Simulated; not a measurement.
# Tm2Ru4Ge4, a composed functional: a self-consistent calculation at fixed positions

Program: an electronic-structure code (development build), plane waves with its own PAW datasets. The cell is strained, with displaced atoms. It was generated, and needn't be a real material.

## Input

Lengths are in Å, energies in eV and positions fractional. Keys for the starting density, mixing and convergence are left out.

```yaml
crystal:
  lattice:
    - [-2.234031, 6.407461, 4.963292]
    - [4.26309, -0.040659, -0.035598]
    - [2.152714, 2.123785, -4.982684]
  atoms:
    - { symbol: Tm, position: [0.01405, 0.980794, 0.005448] }
    - { symbol: Tm, position: [0.502119, 0.003196, 0.496584] }
    - { symbol: Ru, position: [0.377466, 0.255013, 0.879222] }
    - { symbol: Ru, position: [0.86992, 0.241809, 0.389661] }
    - { symbol: Ru, position: [0.123722, 0.754827, 0.617699] }
    - { symbol: Ru, position: [0.635388, 0.744385, 0.125559] }
    - { symbol: Ge, position: [0.188957, 0.39219, 0.440652] }
    - { symbol: Ge, position: [0.689121, 0.383717, 0.933479] }
    - { symbol: Ge, position: [0.308395, 0.589287, 0.062739] }
    - { symbol: Ge, position: [0.802149, 0.586308, 0.545377] }
kpoints:
  mp_grid: { grid: [3, 5, 4], shift: [0.5, 0.0, 0.5] }
magnetization:
  spin_polarized: false
scf:
  occupations: { method: methfessel_paxton, width: 0.1034 }
  lower_state_search: "off"
hamiltonian:
  pseudopotentials: { kind: paw }
  xc: { exchange: rpbe, correlation: lyp }
basis:
  ecutwfc: 420
```

## Result

- Free energy: -66565.5238 eV per cell, -6656.5524 eV per atom (its zero depends on the PAW datasets)
- Energy extrapolated to zero smearing: -66565.5326 eV per cell
- Valence electrons: 166
- k-points at the start of the run: 30
- Spin: not polarised

Electrons near each atom are the smooth valence density's integral over a sphere (radii in Å: Tm 1.40, Ru 1.40, Ge 1.40). The spheres may overlap, only waves up to 11 Å⁻¹ are summed, and the values aren't ionic charges.

| Atom | Electrons |
|---|---|
| Tm 1 | 20.84 |
| Tm 2 | 20.85 |
| Ru 3 | 15.34 |
| Ru 4 | 15.39 |
| Ru 5 | 15.33 |
| Ru 6 | 15.36 |
| Ge 7 | 13.44 |
| Ge 8 | 13.42 |
| Ge 9 | 13.42 |
| Ge 10 | 13.63 |

Long-wave Fourier components of the smooth valence density, as its integral over the cell times exp(-iG·r), in electrons:

| h k l | d, Å | Re | Im |
|---|---|---|---|
| 1 0 0 | 7.823 | -0.27 | -0.18 |
| 0 0 1 | 5.238 | -1.72 | -1.67 |
| 1 0 -1 | 4.960 | -13.7 | -2.20 |
| 1 -1 -1 | 3.940 | 12.5 | -1.17 |
| 1 0 1 | 3.925 | 5.29 | -3.39 |
| 2 0 0 | 3.911 | 1.00 | -4.76 |
| 0 1 0 | 3.892 | 0.33 | -0.90 |
| 1 -1 0 | 3.763 | 0.67 | -4.46 |
| 0 1 1 | 3.728 | 1.69 | 1.89 |
| 2 0 -1 | 3.591 | 0.09 | -3.34 |
| 2 -1 -1 | 3.341 | -1.58 | -2.43 |
| 1 1 0 | 3.260 | 1.51 | 2.13 |
| 2 -1 0 | 3.044 | 30.8 | -5.32 |
| 1 1 1 | 2.986 | 30.3 | 5.30 |

This state isn't known to be the ground state.
